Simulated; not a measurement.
# CoCl2, PBE: a self-consistent calculation at fixed positions

Program: an electronic-structure code (development build), plane waves with its own PAW datasets. The cell is strained, with displaced atoms. It was generated, and needn't be a real material.

## Input

Lengths are in Å, energies in eV and positions fractional. Keys for the starting density, mixing and convergence are left out.

```yaml
crystal:
  lattice:
    - [3.482132, -0.020138, 0.018308]
    - [-1.758506, 3.053233, 0.068399]
    - [-1.717063, 1.170294, 5.795779]
  atoms:
    - { symbol: Co, position: [0.96619, 0.013079, 0.995227], spin: 3, spin_axis: [0.99997, -0.00578, 0.00526] }
    - { symbol: Cl, position: [0.54237, 0.387649, 0.71899] }
    - { symbol: Cl, position: [0.368688, 0.574849, 0.242042] }
kpoints:
  mp_grid: { grid: [6, 6, 3], shift: [0.5, 0.5, 0.5] }
magnetization:
  noncollinear: true
  spin_orbit: false
scf:
  occupations: { method: fermi_dirac }
hamiltonian:
  pseudopotentials: { kind: paw }
  xc: pbe
basis:
  ecutwfc: 420
```

## Result

- Free energy: -7286.3011 eV per cell, -2428.7670 eV per atom (its zero depends on the PAW datasets)
- Energy extrapolated to zero smearing: -7286.2621 eV per cell
- Valence electrons: 31
- k-points at the start of the run: 54
- Spin: spinor wavefunctions
- Total spin moment of the cell: about (3.0, 0.0, 0.0) μB

Electrons near each atom are the smooth valence density's integral over a sphere (radii in Å: Co 1.39, Cl 1.28). The spheres may overlap, only waves up to 11 Å⁻¹ are summed, and the values aren't ionic charges. The spin moments are the program's own, under a smooth weight round each atom that overlaps its neighbours', so an atom can show some of a neighbour's spin and they needn't add up to the total.

| Atom | Electrons | Spin moment (x, y, z), μB |
|---|---|---|
| Co 1 | 16.00 | 2.42, -0.01, 0.01 |
| Cl 2 | 6.20 | 0.19, 0.00, 0.00 |
| Cl 3 | 6.24 | 0.20, 0.00, 0.00 |

Long-wave Fourier components of the smooth valence density, as its integral over the cell times exp(-iG·r), in electrons:

| h k l | d, Å | Re | Im |
|---|---|---|---|
| 0 0 1 | 5.773 | 14.5 | 0.39 |
| 1 -1 -1 | 3.000 | 5.48 | 3.01 |
| 1 0 0 | 2.979 | 6.44 | 0.98 |
| 0 1 0 | 2.969 | 6.68 | -1.69 |
| 0 1 1 | 2.915 | 16.2 | 0.32 |
| 0 0 2 | 2.887 | 5.83 | -0.88 |
| 1 -1 0 | 2.852 | 14.2 | 3.95 |
| 1 0 -1 | 2.810 | 15.4 | 2.75 |
| 1 0 1 | 2.510 | 8.75 | 1.76 |
| 1 -1 -2 | 2.505 | 9.43 | 2.78 |
| 0 1 -1 | 2.431 | 8.55 | -1.25 |
| 0 1 2 | 2.345 | 13.9 | 0.91 |
| 1 -1 1 | 2.266 | 13.4 | 4.36 |
| 1 0 -2 | 2.233 | 13.4 | 1.70 |

This state isn't known to be the ground state.
